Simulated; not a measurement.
# Ru2Si2Li, r2SCAN: a self-consistent calculation at fixed positions

Program: an electronic-structure code (development build), plane waves with its own PAW datasets. The cell is a known structure type with other elements put in, at an estimated volume. It was generated, and needn't be a real material.

## Input

Lengths are in Å, energies in eV and positions fractional. Keys for the starting density, mixing and convergence are left out.

```yaml
crystal:
  lattice:
    - [0.0, 3.834608, 0.0]
    - [3.834608, 0.0, 0.0]
    - [1.917304, 1.917304, -4.45609]
  atoms:
    - { symbol: Ru, position: [0.75, 0.25, 0.5] }
    - { symbol: Ru, position: [0.25, 0.75, 0.5] }
    - { symbol: Si, position: [0.375, 0.375, 0.25] }
    - { symbol: Si, position: [0.625, 0.625, 0.75] }
    - { symbol: Li, position: [0.0, 0.0, 0.0] }
kpoints:
  mp_grid: { grid: [5, 5, 4], shift: [0.5, 0.5, 0.5] }
magnetization:
  spin_polarized: false
scf:
  occupations: { method: fermi_dirac }
  lower_state_search: "off"
hamiltonian:
  pseudopotentials: { kind: paw }
  xc: r2scan
basis:
  ecutwfc: 500
```

## Result

- Free energy: -13265.5042 eV per cell, -2653.1008 eV per atom (its zero depends on the PAW datasets)
- Energy extrapolated to zero smearing: -13265.4707 eV per cell
- Valence electrons: 43
- k-points at the start of the run: 30
- Spin: not polarised

Electrons near each atom are the smooth valence density's integral over a sphere (radii in Å: Ru 1.40, Si 1.40, Li 1.40). The spheres may overlap, only waves up to 11 Å⁻¹ are summed, and the values aren't ionic charges.

| Atom | Electrons |
|---|---|
| Ru 1 | 16.00 |
| Ru 2 | 16.00 |
| Si 3 | 4.79 |
| Si 4 | 4.79 |
| Li 5 | 2.79 |

Long-wave Fourier components of the smooth valence density, as its integral over the cell times exp(-iG·r), in electrons:

| h k l | d, Å | Re | Im |
|---|---|---|---|
| 0 0 1 | 4.456 | -23.0 | 0.00 |
| 0 1 0 | 3.522 | -0.27 | 0.00 |
| 0 1 1 | 3.522 | -0.27 | 0.00 |
| 1 0 0 | 3.522 | -0.27 | 0.00 |
| 1 0 1 | 3.522 | -0.27 | 0.00 |
| 1 1 1 | 2.712 | -14.2 | 0.00 |
| 1 -1 0 | 2.712 | -14.2 | 0.00 |
| 0 1 2 | 2.348 | 2.28 | 0.00 |
| 0 1 -1 | 2.348 | 2.28 | 0.00 |
| 1 0 2 | 2.348 | 2.28 | 0.00 |
| 1 0 -1 | 2.348 | 2.28 | 0.00 |
| 1 1 0 | 2.316 | 16.0 | 0.00 |
| 1 1 2 | 2.316 | 16.0 | 0.00 |
| 1 -1 1 | 2.316 | 16.0 | 0.00 |

This state isn't known to be the ground state.
